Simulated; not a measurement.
# Mo2Te2Co2, PBE: a self-consistent calculation at fixed positions

Program: an electronic-structure code (development build), plane waves with its own PAW datasets. The cell is strained, with displaced atoms. It was generated, and needn't be a real material.

## Input

Lengths are in Å, energies in eV and positions fractional. Keys for the starting density, mixing and convergence are left out.

```yaml
crystal:
  lattice:
    - [5.328613, -0.008413, 0.019971]
    - [-0.008106, 5.131277, 0.01103]
    - [0.033684, 0.019307, 8.830561]
  atoms:
    - { symbol: Mo, position: [0.007444, 0.991701, 0.554255] }
    - { symbol: Mo, position: [0.502546, 0.493986, 0.449708] }
    - { symbol: Te, position: [0.994514, 0.000806, 0.007182] }
    - { symbol: Te, position: [0.510246, 0.51274, 0.991725] }
    - { symbol: Co, position: [0.996318, 0.50239, 0.2771] }
    - { symbol: Co, position: [0.507779, 0.014613, 0.724735] }
kpoints:
  mp_grid: { grid: [4, 4, 2], shift: [0.0, 0.0, 0.5] }
magnetization:
  spin_polarized: false
scf:
  occupations: { method: fermi_dirac }
  lower_state_search: "off"
hamiltonian:
  pseudopotentials: { kind: paw }
  xc: pbe
basis:
  ecutwfc: 420
```

## Result

- Free energy: -34106.6905 eV per cell, -5684.4484 eV per atom (its zero depends on the PAW datasets)
- Energy extrapolated to zero smearing: -34106.3531 eV per cell
- Valence electrons: 94
- k-points at the start of the run: 16
- Spin: not polarised

Electrons near each atom are the smooth valence density's integral over a sphere (radii in Å: Mo 1.40, Te 1.40, Co 1.39). The spheres may overlap, only waves up to 11 Å⁻¹ are summed, and the values aren't ionic charges.

| Atom | Electrons |
|---|---|
| Mo 1 | 11.91 |
| Mo 2 | 11.91 |
| Te 3 | 13.77 |
| Te 4 | 13.77 |
| Co 5 | 15.80 |
| Co 6 | 15.81 |

Long-wave Fourier components of the smooth valence density, as its integral over the cell times exp(-iG·r), in electrons:

| h k l | d, Å | Re | Im |
|---|---|---|---|
| 0 0 1 | 8.830 | -0.09 | 0.44 |
| 1 0 0 | 5.329 | 0.02 | 2.05 |
| 0 1 0 | 5.131 | -0.03 | -0.04 |
| 1 0 1 | 4.578 | -0.23 | -22.1 |
| 1 0 -1 | 4.547 | 0.12 | 24.7 |
| 0 1 1 | 4.445 | 1.49 | 35.0 |
| 0 1 -1 | 4.428 | -0.88 | -33.1 |
| 0 0 2 | 4.415 | 12.8 | 0.08 |
| 1 -1 0 | 3.702 | 12.5 | -1.91 |
| 1 1 0 | 3.690 | 12.5 | 0.80 |
| 1 -1 1 | 3.417 | 9.18 | 2.23 |
| 1 1 1 | 3.415 | 7.00 | -1.31 |
| 1 0 2 | 3.412 | -0.41 | -3.66 |
| 1 -1 -1 | 3.412 | 8.77 | 1.74 |

This state isn't known to be the ground state.
